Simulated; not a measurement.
# EuB2Ru3, a composed functional: a self-consistent calculation at fixed positions

Program: an electronic-structure code (development build), plane waves with its own PAW datasets. The cell is a known structure type with other elements put in, then strained and with its atoms displaced. It was generated, and needn't be a real material.

## Input

Lengths are in Å, energies in eV and positions fractional. Keys for the starting density, mixing and convergence are left out.

```yaml
crystal:
  lattice:
    - [2.848363, 4.845206, -0.063602]
    - [-2.785192, 4.808735, -0.125741]
    - [0.034214, -0.060191, 3.091168]
  atoms:
    - { symbol: Eu, position: [0.029204, 0.962376, 0.989204], spin: 7.0 }
    - { symbol: B, position: [0.291489, 0.382548, 0.999421] }
    - { symbol: B, position: [0.683542, 0.665358, 0.049047] }
    - { symbol: Ru, position: [0.495517, 0.502867, 0.476001], spin: 2.0 }
    - { symbol: Ru, position: [0.537976, 0.95749, 0.507555], spin: 2.0 }
    - { symbol: Ru, position: [0.99932, 0.516643, 0.482072], spin: 2.0 }
kpoints:
  mp_grid: { grid: [4, 4, 6], shift: [0, 0, 0] }
magnetization:
  spin_polarized: true
scf:
  occupations: { method: fermi_dirac, width: 0.0117 }
hamiltonian:
  pseudopotentials: { kind: paw }
  xc: { exchange: pbe, correlation: pbe, exx: { coeff: 0.365 } }
basis:
  ecutwfc: 420
```

## Result

- Free energy: -26721.8268 eV per cell, -4453.6378 eV per atom (its zero depends on the PAW datasets)
- Energy extrapolated to zero smearing: -26721.8268 eV per cell
- Valence electrons: 71
- k-points at the start of the run: 52
- Spin: collinear
- Total spin moment of the cell: about 5.8 μB

Electrons near each atom are the smooth valence density's integral over a sphere (radii in Å: Eu 1.40, B 1.15, Ru 1.40). The spheres may overlap, only waves up to 11 Å⁻¹ are summed, and the values aren't ionic charges. The spin moments are the program's own, from other spheres that don't overlap.

| Atom | Electrons | Spin moment, μB |
|---|---|---|
| Eu 1 | 15.00 | 6.83 |
| B 2 | 2.99 | 0.04 |
| B 3 | 3.28 | 0.04 |
| Ru 4 | 15.42 | -0.23 |
| Ru 5 | 15.39 | -0.77 |
| Ru 6 | 15.67 | -0.18 |

Long-wave Fourier components of the smooth valence density, as its integral over the cell times exp(-iG·r), in electrons:

| h k l | d, Å | Re | Im |
|---|---|---|---|
| 1 0 0 | 4.893 | -1.02 | 0.22 |
| 0 1 0 | 4.835 | -3.36 | 8.61 |
| 1 1 0 | 4.824 | -1.92 | 1.93 |
| 0 0 1 | 3.089 | -16.7 | -1.99 |
| 1 -1 0 | 2.816 | 2.58 | 0.69 |
| 2 1 0 | 2.809 | 2.10 | -2.55 |
| 1 2 0 | 2.776 | 2.06 | -2.39 |
| 0 1 -1 | 2.650 | 15.6 | -4.54 |
| 1 1 -1 | 2.649 | 16.3 | -0.24 |
| 1 0 -1 | 2.612 | 15.5 | -4.08 |
| 1 0 1 | 2.611 | 16.1 | -2.75 |
| 0 1 1 | 2.558 | 15.4 | 2.16 |
| 1 1 1 | 2.556 | 15.3 | -0.05 |
| 2 0 0 | 2.447 | 28.3 | -6.14 |

This state isn't known to be the ground state.
